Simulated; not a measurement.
# Rb2F8Au2, r2SCAN: a self-consistent calculation at fixed positions

Program: an electronic-structure code (development build), plane waves with its own PAW datasets. The cell is a known structure type with other elements put in, at an estimated volume, with no exact symmetry. It was generated, and needn't be a real material.

## Input

Lengths are in Å, energies in eV and positions fractional. Keys for the starting density, mixing and convergence are left out.

```yaml
crystal:
  lattice:
    - [-0.17469372, 5.86596075, 0.00462368]
    - [6.01359404, -0.17469372, 0.11777186]
    - [2.80653763, 2.84120133, -5.66109703]
  atoms:
    - { symbol: Rb, position: [0.250938, 0.263124, 0.486673] }
    - { symbol: Rb, position: [0.742151, 0.742078, 0.519146] }
    - { symbol: F, position: [0.768905, 0.286566, 0.749813] }
    - { symbol: F, position: [0.275554, 0.484816, 0.761486] }
    - { symbol: F, position: [0.383082, 0.901543, 0.811552] }
    - { symbol: F, position: [0.972883, 0.777145, 0.797317] }
    - { symbol: F, position: [0.705986, 0.550755, 0.24197] }
    - { symbol: F, position: [0.203802, 0.746079, 0.236367] }
    - { symbol: F, position: [0.068977, 0.22669, 0.204049] }
    - { symbol: F, position: [0.543335, 0.020337, 0.238202] }
    - { symbol: Au, position: [0.478982, 0.99955, 0.040134] }
    - { symbol: Au, position: [0.023719, 0.506678, 0.972417] }
kpoints:
  mp_grid: { grid: [4, 4, 3], shift: [0.5, 0.5, 0.5] }
magnetization:
  spin_polarized: false
scf:
  occupations: { method: fermi_dirac }
  lower_state_search: "off"
hamiltonian:
  pseudopotentials: { kind: paw }
  xc: r2scan
basis:
  ecutwfc: 500
```

## Result

- Free energy: -39355.6064 eV per cell, -3279.6339 eV per atom (its zero depends on the PAW datasets)
- Energy extrapolated to zero smearing: -39355.6064 eV per cell
- Valence electrons: 112
- k-points at the start of the run: 24
- Spin: not polarised

Electrons near each atom are the smooth valence density's integral over a sphere (radii in Å: Rb 1.40, F 0.96, Au 1.40). The spheres may overlap, only waves up to 11 Å⁻¹ are summed, and the values aren't ionic charges.

| Atom | Electrons |
|---|---|
| Rb 1 | 7.51 |
| Rb 2 | 7.52 |
| F 3 | 6.69 |
| F 4 | 6.99 |
| F 5 | 6.70 |
| F 6 | 6.87 |
| F 7 | 6.69 |
| F 8 | 6.83 |
| F 9 | 6.74 |
| F 10 | 7.11 |
| Au 11 | 19.23 |
| Au 12 | 19.10 |

Long-wave Fourier components of the smooth valence density, as its integral over the cell times exp(-iG·r), in electrons:

| h k l | d, Å | Re | Im |
|---|---|---|---|
| 0 0 1 | 5.719 | 25.8 | -1.43 |
| 0 1 0 | 5.403 | -1.40 | 5.23 |
| 0 1 1 | 5.231 | 0.32 | -6.65 |
| 1 0 0 | 5.221 | 0.65 | -8.45 |
| 1 0 1 | 5.207 | 2.51 | 1.35 |
| 1 -1 0 | 4.322 | -31.0 | -1.89 |
| 1 1 1 | 4.074 | -29.4 | 6.72 |
| 1 -1 1 | 3.492 | -36.8 | -2.85 |
| 1 -1 -1 | 3.406 | -35.0 | 0.88 |
| 1 1 0 | 3.365 | -31.5 | -2.93 |
| 0 1 -1 | 3.277 | 4.48 | 10.0 |
| 1 1 2 | 3.274 | -39.4 | 4.84 |
| 1 0 -1 | 3.200 | 0.73 | -12.3 |
| 1 0 2 | 3.191 | 3.26 | 6.85 |

This state isn't known to be the ground state.
